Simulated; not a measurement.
# DyCl2, r2SCAN +U with spin-orbit coupling: a self-consistent calculation at fixed positions

Program: an electronic-structure code (development build), plane waves with its own PAW datasets. The cell is a known structure type with other elements put in, at an estimated volume. It was generated, and needn't be a real material.

## Input

Lengths are in Å, energies in eV and positions fractional. Keys for the starting density, mixing and convergence are left out.

```yaml
crystal:
  lattice:
    - [0.0, 3.35542289, 3.35542289]
    - [3.35542289, 0.0, 3.35542289]
    - [3.35542289, 3.35542289, 0.0]
  atoms:
    - { symbol: Dy, position: [0.0, 0.0, 0.0] }
    - { symbol: Cl, position: [0.25, 0.25, 0.25] }
    - { symbol: Cl, position: [0.75, 0.75, 0.75] }
kpoints:
  mp_grid: { grid: [5, 5, 5], shift: [0.0, 0.0, 0.0] }
magnetization:
  noncollinear: true
  spin_orbit: true
scf:
  occupations: { method: fermi_dirac }
hamiltonian:
  pseudopotentials: { kind: paw_fr }
  xc: r2scan
  hubbard:
    projectors: all-electron-ortho-atomic
    sites: [{ species: Dy, l: f, u_eff: 3.5 }]
basis:
  ecutwfc: 500
```

## Result

- Free energy: -12766.9869 eV per cell, -4255.6623 eV per atom (its zero depends on the PAW datasets)
- Energy extrapolated to zero smearing: -12766.9868 eV per cell
- Valence electrons: 34
- k-points at the start of the run: 10
- Spin: spinor wavefunctions, with every site's spin moment under 0.01 μB

Electrons near each atom are the smooth valence density's integral over a sphere (radii in Å: Dy 1.40, Cl 1.28). The spheres may overlap, only waves up to 11 Å⁻¹ are summed, and the values aren't ionic charges.

| Atom | Electrons |
|---|---|
| Dy 1 | 17.87 |
| Cl 2 | 6.31 |
| Cl 3 | 6.31 |

Eigenvalues of the Hubbard occupation matrices (spin and orbital together):

- Dy 1 4f: 0.00 0.00 0.01 0.01 0.99 0.99 0.99 0.99 1.00 1.00 1.00 1.00 1.00 1.00

Long-wave Fourier components of the smooth valence density, as the integral over the cell of the density times exp(-iG·r), in electrons:

| h k l | d, Å | Re | Im |
|---|---|---|---|
| 0 0 1 | 3.874 | 14.8 | 0.00 |
| 0 1 0 | 3.874 | 14.8 | 0.00 |
| 1 0 0 | 3.874 | 14.8 | 0.00 |
| 1 1 1 | 3.874 | 14.8 | 0.00 |
| 0 1 1 | 3.355 | 5.53 | 0.00 |
| 1 0 1 | 3.355 | 5.53 | 0.00 |
| 1 1 0 | 3.355 | 5.53 | 0.00 |
| 0 1 -1 | 2.373 | 15.2 | 0.00 |
| 1 0 -1 | 2.373 | 15.2 | 0.00 |
| 1 1 2 | 2.373 | 15.2 | 0.00 |
| 1 2 1 | 2.373 | 15.2 | 0.00 |
| 1 -1 0 | 2.373 | 15.2 | 0.00 |
| 2 1 1 | 2.373 | 15.2 | 0.00 |
| 0 1 2 | 2.023 | 8.96 | 0.00 |

A later search on this cell and these settings reached a state 1509 meV per atom lower, so the state above isn't the ground state. An open f shell has many self-consistent states, and a run often ends in a higher one.
